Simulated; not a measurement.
# Dy2Sn2O4H4, r2SCAN: a self-consistent calculation at fixed positions

Program: an electronic-structure code (development build), plane waves with its own PAW datasets. The cell is a known structure type with other elements put in, at an estimated volume. It was generated, and needn't be a real material.

## Input

Lengths are in Å, energies in eV and positions fractional. Keys for the starting density, mixing and convergence are left out.

```yaml
crystal:
  lattice:
    - [6.113613, 0.0, 0.0]
    - [0.0, 3.598504, 0.0]
    - [-2.021117, 0.0, 6.210023]
  atoms:
    - { symbol: Dy, position: [0.28985, 0.25, 0.1169] }
    - { symbol: Dy, position: [0.71015, 0.75, 0.8831] }
    - { symbol: Sn, position: [0.2365, 0.75, 0.4321] }
    - { symbol: Sn, position: [0.7635, 0.25, 0.5679] }
    - { symbol: O, position: [0.1015, 0.75, 0.9096] }
    - { symbol: O, position: [0.8985, 0.25, 0.0904] }
    - { symbol: H, position: [0.1228, 0.75, 0.769] }
    - { symbol: H, position: [0.8772, 0.25, 0.231] }
    - { symbol: O, position: [0.5529, 0.75, 0.1632] }
    - { symbol: O, position: [0.4471, 0.25, 0.8368] }
    - { symbol: H, position: [0.6681, 0.75, 0.3032] }
    - { symbol: H, position: [0.3319, 0.25, 0.6968] }
kpoints:
  mp_grid: { grid: [3, 5, 3], shift: [0.5, 0.0, 0.0] }
magnetization:
  spin_polarized: false
scf:
  occupations: { method: fermi_dirac, width: 0.0105 }
  lower_state_search: standard
hamiltonian:
  pseudopotentials: { kind: paw }
  xc: r2scan
basis:
  ecutwfc: 500
```

## Result

- Free energy: -35647.3368 eV per cell, -2970.6114 eV per atom (its zero depends on the PAW datasets)
- Energy extrapolated to zero smearing: -35647.3336 eV per cell
- Valence electrons: 96
- k-points at the start of the run: 15
- Spin: not polarised

Electrons near each atom are the smooth valence density's integral over a sphere (radii in Å: Dy 1.40, Sn 1.40, O 0.95, H 0.66). The spheres may overlap, only waves up to 11 Å⁻¹ are summed, and the values aren't ionic charges.

| Atom | Electrons |
|---|---|
| Dy 1 | 18.05 |
| Dy 2 | 18.05 |
| Sn 3 | 12.31 |
| Sn 4 | 12.31 |
| O 5 | 5.92 |
| O 6 | 5.92 |
| H 7 | 1.07 |
| H 8 | 1.07 |
| O 9 | 5.92 |
| O 10 | 5.92 |
| H 11 | 1.08 |
| H 12 | 1.08 |

Long-wave Fourier components of the smooth valence density, as its integral over the cell times exp(-iG·r), in electrons:

| h k l | d, Å | Re | Im |
|---|---|---|---|
| 0 0 1 | 6.210 | 19.0 | 0.00 |
| 1 0 0 | 5.814 | -7.73 | 0.00 |
| 1 0 -1 | 5.105 | 16.6 | 0.00 |
| 1 0 1 | 3.710 | -23.4 | 0.00 |
| 1 0 -2 | 3.178 | 12.3 | 0.00 |
| 0 1 1 | 3.114 | -7.60 | 0.00 |
| 0 1 -1 | 3.114 | 7.60 | 0.00 |
| 0 0 2 | 3.105 | 11.3 | 0.00 |
| 1 1 0 | 3.060 | -6.08 | 0.00 |
| 1 -1 0 | 3.060 | 6.08 | 0.00 |
| 2 0 -1 | 3.015 | -2.82 | 0.00 |
| 1 1 -1 | 2.941 | -21.3 | 0.00 |
| 1 -1 -1 | 2.941 | 21.3 | 0.00 |
| 2 0 0 | 2.907 | -28.3 | 0.00 |

This state isn't known to be the ground state.
